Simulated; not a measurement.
# Pt4Ho2, a composed functional: a self-consistent calculation at fixed positions

Program: an electronic-structure code (development build), plane waves with its own PAW datasets. The cell matches entry 1523545 of the Crystallography Open Database, at 1.023 times its volume per atom.

## Input

Lengths are in Å, energies in eV and positions fractional. Keys for the starting density, mixing and convergence are left out.

```yaml
crystal:
  lattice:
    - [0.0, 3.82449132, 3.82449132]
    - [3.82449132, 0.0, 3.82449132]
    - [3.82449132, 3.82449132, 0.0]
  atoms:
    - { symbol: Pt, position: [0.625, 0.625, 0.625] }
    - { symbol: Pt, position: [0.125, 0.625, 0.625] }
    - { symbol: Pt, position: [0.625, 0.625, 0.125] }
    - { symbol: Pt, position: [0.625, 0.125, 0.625] }
    - { symbol: Ho, position: [0.0, 0.0, 0.0] }
    - { symbol: Ho, position: [0.25, 0.25, 0.25] }
kpoints:
  mp_grid: { grid: [4, 4, 4], shift: [0.0, 0.0, 0.0] }
magnetization:
  spin_polarized: false
scf:
  occupations: { method: fermi_dirac }
  lower_state_search: standard
hamiltonian:
  pseudopotentials: { kind: paw }
  xc: { exchange: r2scan, correlation: pbesol }
basis:
  ecutwfc: 500
```

## Result

- Free energy: -72886.7969 eV per cell, -12147.7995 eV per atom (its zero depends on the PAW datasets)
- Energy extrapolated to zero smearing: -72886.3884 eV per cell
- Valence electrons: 114
- k-points at the start of the run: 36 (the crystal's symmetry wasn't imposed)
- Spin: not polarised

Electrons near each atom are the smooth valence density's integral over a sphere (radii in Å: Pt 1.40, Ho 1.40). The spheres may overlap, only waves up to 11 Å⁻¹ are summed, and the values aren't ionic charges.

| Atom | Electrons |
|---|---|
| Pt 1 | 17.17 |
| Pt 2 | 17.17 |
| Pt 3 | 17.17 |
| Pt 4 | 17.18 |
| Ho 5 | 18.93 |
| Ho 6 | 18.93 |

Long-wave Fourier components of the smooth valence density, as its integral over the cell times exp(-iG·r), in electrons:

| h k l | d, Å | Re | Im |
|---|---|---|---|
| 0 0 1 | 4.416 | -3.41 | 3.41 |
| 0 1 0 | 4.416 | -3.41 | 3.41 |
| 1 0 0 | 4.416 | -3.41 | 3.41 |
| 1 1 1 | 4.416 | -3.41 | -3.41 |
| 0 1 -1 | 2.704 | 25.0 | 0.00 |
| 1 0 -1 | 2.704 | 25.0 | 0.00 |
| 1 1 2 | 2.704 | 25.0 | 0.00 |
| 1 2 1 | 2.704 | 25.0 | 0.00 |
| 1 -1 0 | 2.704 | 25.0 | 0.00 |
| 2 1 1 | 2.704 | 25.0 | 0.00 |
| 0 1 2 | 2.306 | 22.3 | 22.3 |
| 0 2 1 | 2.306 | 22.3 | 22.3 |
| 1 0 2 | 2.306 | 22.4 | 22.4 |
| 1 1 -1 | 2.306 | 22.4 | -22.4 |

This state isn't known to be the ground state.
